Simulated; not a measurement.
# B3BiO6, r2SCAN: a self-consistent calculation at fixed positions

Program: an electronic-structure code (development build), plane waves with its own PAW datasets. The cell is a slab in vacuum. It was generated, and needn't be a real material.

## Input

Lengths are in Å, energies in eV and positions fractional. Keys for the starting density, mixing and convergence are left out.

```yaml
crystal:
  lattice:
    - [7.152541, 0.0, 0.0]
    - [1.646981, 6.089038, 0.0]
    - [0.0, 0.0, 12.890487]
  atoms:
    - { symbol: B, position: [0.719594, 0.515656, 0.160548] }
    - { symbol: B, position: [0.463702, 0.29878, 0.098686] }
    - { symbol: B, position: [0.955032, 0.673637, 0.092356] }
    - { symbol: Bi, position: [0.205872, 0.013395, 0.071996] }
    - { symbol: O, position: [0.575637, 0.430682, 0.086062] }
    - { symbol: O, position: [0.838613, 0.525559, 0.093018] }
    - { symbol: O, position: [0.498705, 0.120079, 0.147332] }
    - { symbol: O, position: [0.914422, 0.87944, 0.154634] }
    - { symbol: O, position: [0.120986, 0.674914, 0.028652] }
    - { symbol: O, position: [0.311878, 0.320274, 0.025145] }
kpoints:
  mp_grid: { grid: [3, 3, 1], shift: [0.5, 0.0, 0.0] }
magnetization:
  spin_polarized: false
scf:
  occupations: { method: fermi_dirac }
  lower_state_search: "off"
hamiltonian:
  pseudopotentials: { kind: paw }
  xc: r2scan
basis:
  ecutwfc: 500
```

## Result

- Free energy: -16285.4610 eV per cell, -1628.5461 eV per atom (its zero depends on the PAW datasets)
- Energy extrapolated to zero smearing: -16285.3584 eV per cell
- Valence electrons: 60
- k-points at the start of the run: 5
- Spin: not polarised

Electrons near each atom are the smooth valence density's integral over a sphere (radii in Å: B 1.15, Bi 1.40, O 0.95). The spheres may overlap, only waves up to 11 Å⁻¹ are summed, and the values aren't ionic charges.

| Atom | Electrons |
|---|---|
| B 1 | 4.13 |
| B 2 | 6.04 |
| B 3 | 4.48 |
| Bi 4 | 12.41 |
| O 5 | 5.92 |
| O 6 | 6.13 |
| O 7 | 5.86 |
| O 8 | 5.61 |
| O 9 | 5.67 |
| O 10 | 5.70 |

Long-wave Fourier components of the smooth valence density, as the integral over the cell of the density times exp(-iG·r), in electrons:

| h k l | d, Å | Re | Im |
|---|---|---|---|
| 0 0 1 | 12.890 | 47.5 | -29.7 |
| 1 0 0 | 6.904 | 1.95 | -8.56 |
| 0 0 2 | 6.445 | 20.3 | -41.0 |
| 0 1 0 | 6.089 | 0.79 | -2.52 |
| 1 0 1 | 6.086 | 3.87 | -10.4 |
| 1 0 -1 | 6.086 | 0.41 | -10.6 |
| 0 1 1 | 5.506 | -1.95 | -5.26 |
| 0 1 -1 | 5.506 | -0.18 | 0.45 |
| 1 1 0 | 5.305 | -1.69 | 4.94 |
| 1 1 1 | 4.906 | 1.26 | 4.02 |
| 1 1 -1 | 4.906 | -3.18 | 2.01 |
| 1 0 2 | 4.712 | 2.13 | -13.8 |
| 1 0 -2 | 4.712 | 2.91 | -13.5 |
| 0 1 2 | 4.426 | -6.54 | -4.13 |

This state isn't known to be the ground state.
